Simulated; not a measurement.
# Se8Cl8Hg12, a composed functional: a self-consistent calculation at fixed positions

Program: an electronic-structure code (development build), plane waves with its own PAW datasets. The cell is a slab in vacuum. It was generated, and needn't be a real material.

## Input

Lengths are in Å, energies in eV and positions fractional. Keys for the starting density, mixing and convergence are left out.

```yaml
crystal:
  lattice:
    - [7.556066, 0.0, 0.0]
    - [-2.683497, -7.183397, 0.0]
    - [0.0, 0.0, 29.08374258]
  atoms:
    - { symbol: Se, position: [0.53752, 0.028784, 0.2922595] }
    - { symbol: Se, position: [0.049407, 0.518396, 0.50454088] }
    - { symbol: Se, position: [0.796959, 0.782846, 0.37466474] }
    - { symbol: Se, position: [0.307469, 0.287109, 0.58556598] }
    - { symbol: Se, position: [0.287097, 0.234387, 0.38971555] }
    - { symbol: Se, position: [0.801403, 0.745125, 0.59941175] }
    - { symbol: Se, position: [0.499961, 0.024451, 0.49515029] }
    - { symbol: Se, position: [0.023066, 0.546875, 0.7077405] }
    - { symbol: Cl, position: [0.800691, 0.260794, 0.39307799] }
    - { symbol: Cl, position: [0.334791, 0.800995, 0.60821719] }
    - { symbol: Cl, position: [0.566709, 0.552868, 0.48338951] }
    - { symbol: Cl, position: [0.082578, 0.064941, 0.70305555] }
    - { symbol: Cl, position: [0.309244, 0.739058, 0.3814805] }
    - { symbol: Cl, position: [0.817562, 0.257607, 0.59659309] }
    - { symbol: Cl, position: [0.993274, 0.017808, 0.4907025] }
    - { symbol: Cl, position: [0.539525, 0.525179, 0.70436477] }
    - { symbol: Hg, position: [0.197245, 0.342589, 0.45153611] }
    - { symbol: Hg, position: [0.740726, 0.908196, 0.66629407] }
    - { symbol: Hg, position: [0.633487, 0.925414, 0.42965181] }
    - { symbol: Hg, position: [0.17894, 0.456892, 0.63845623] }
    - { symbol: Hg, position: [0.235269, 0.766746, 0.29430533] }
    - { symbol: Hg, position: [0.75028, 0.29825, 0.49936239] }
    - { symbol: Hg, position: [0.561378, 0.501717, 0.36985862] }
    - { symbol: Hg, position: [0.093941, 0.014953, 0.58880282] }
    - { symbol: Hg, position: [0.960422, 0.687272, 0.43815506] }
    - { symbol: Hg, position: [0.491009, 0.220472, 0.64853099] }
    - { symbol: Hg, position: [0.066565, 0.303053, 0.33155592] }
    - { symbol: Hg, position: [0.605964, 0.861315, 0.54538517] }
kpoints:
  mp_grid: { grid: [3, 3, 1], shift: [0.5, 0.0, 0.0] }
magnetization:
  spin_polarized: false
scf:
  occupations: { method: gaussian, width: 0.0691 }
  lower_state_search: "off"
hamiltonian:
  pseudopotentials: { kind: paw }
  xc: { exchange: rpw86, correlation: pbe }
efield:
  axis: 3
  dipole_correction: true
  amplitude: 0.026
basis:
  ecutwfc: 420
```

## Result

- Free energy: -219514.0453 eV per cell, -7839.7873 eV per atom (its zero depends on the PAW datasets)
- Energy extrapolated to zero smearing: -219514.0092 eV per cell
- Valence electrons: 424
- k-points at the start of the run: 5
- Spin: not polarised

Electrons near each atom are the smooth valence density's integral over a sphere (radii in Å: Se 1.40, Cl 1.28, Hg 1.40). The spheres may overlap, only waves up to 11 Å⁻¹ are summed, and the values aren't ionic charges.

| Atom | Electrons |
|---|---|
| Se 1 | 14.77 |
| Se 2 | 15.23 |
| Se 3 | 15.31 |
| Se 4 | 15.57 |
| Se 5 | 15.44 |
| Se 6 | 15.14 |
| Se 7 | 15.58 |
| Se 8 | 14.64 |
| Cl 9 | 6.23 |
| Cl 10 | 6.22 |
| Cl 11 | 6.22 |
| Cl 12 | 6.08 |
| Cl 13 | 6.22 |
| Cl 14 | 6.18 |
| Cl 15 | 6.23 |
| Cl 16 | 6.08 |
| Hg 17 | 18.83 |
| Hg 18 | 18.46 |
| Hg 19 | 18.69 |
| Hg 20 | 18.63 |
| Hg 21 | 18.49 |
| Hg 22 | 18.87 |
| Hg 23 | 18.75 |
| Hg 24 | 18.90 |
| Hg 25 | 18.60 |
| Hg 26 | 18.45 |
| Hg 27 | 18.49 |
| Hg 28 | 18.79 |

Long-wave Fourier components of the smooth valence density, as its integral over the cell times exp(-iG·r), in electrons:

| h k l | d, Å | Re | Im |
|---|---|---|---|
| 0 0 1 | 29.084 | -304 | -1.07 |
| 0 0 2 | 14.542 | 67.5 | 1.30 |
| 0 0 3 | 9.695 | 71.3 | -5.30 |
| 0 0 4 | 7.271 | -52.3 | 16.1 |
| 0 1 0 | 7.183 | 4.10 | -6.35 |
| 1 0 0 | 7.078 | 1.23 | 0.47 |
| 0 1 1 | 6.974 | 4.53 | 8.73 |
| 0 1 -1 | 6.974 | -12.9 | 12.3 |
| 1 0 1 | 6.878 | -9.51 | 3.42 |
| 1 0 -1 | 6.878 | 9.55 | -26.6 |
| 0 1 2 | 6.441 | -2.26 | -32.9 |
| 0 1 -2 | 6.441 | 13.1 | 7.21 |
| 1 0 2 | 6.364 | -3.41 | 22.3 |
| 1 0 -2 | 6.364 | 1.49 | 34.1 |

This state isn't known to be the ground state.
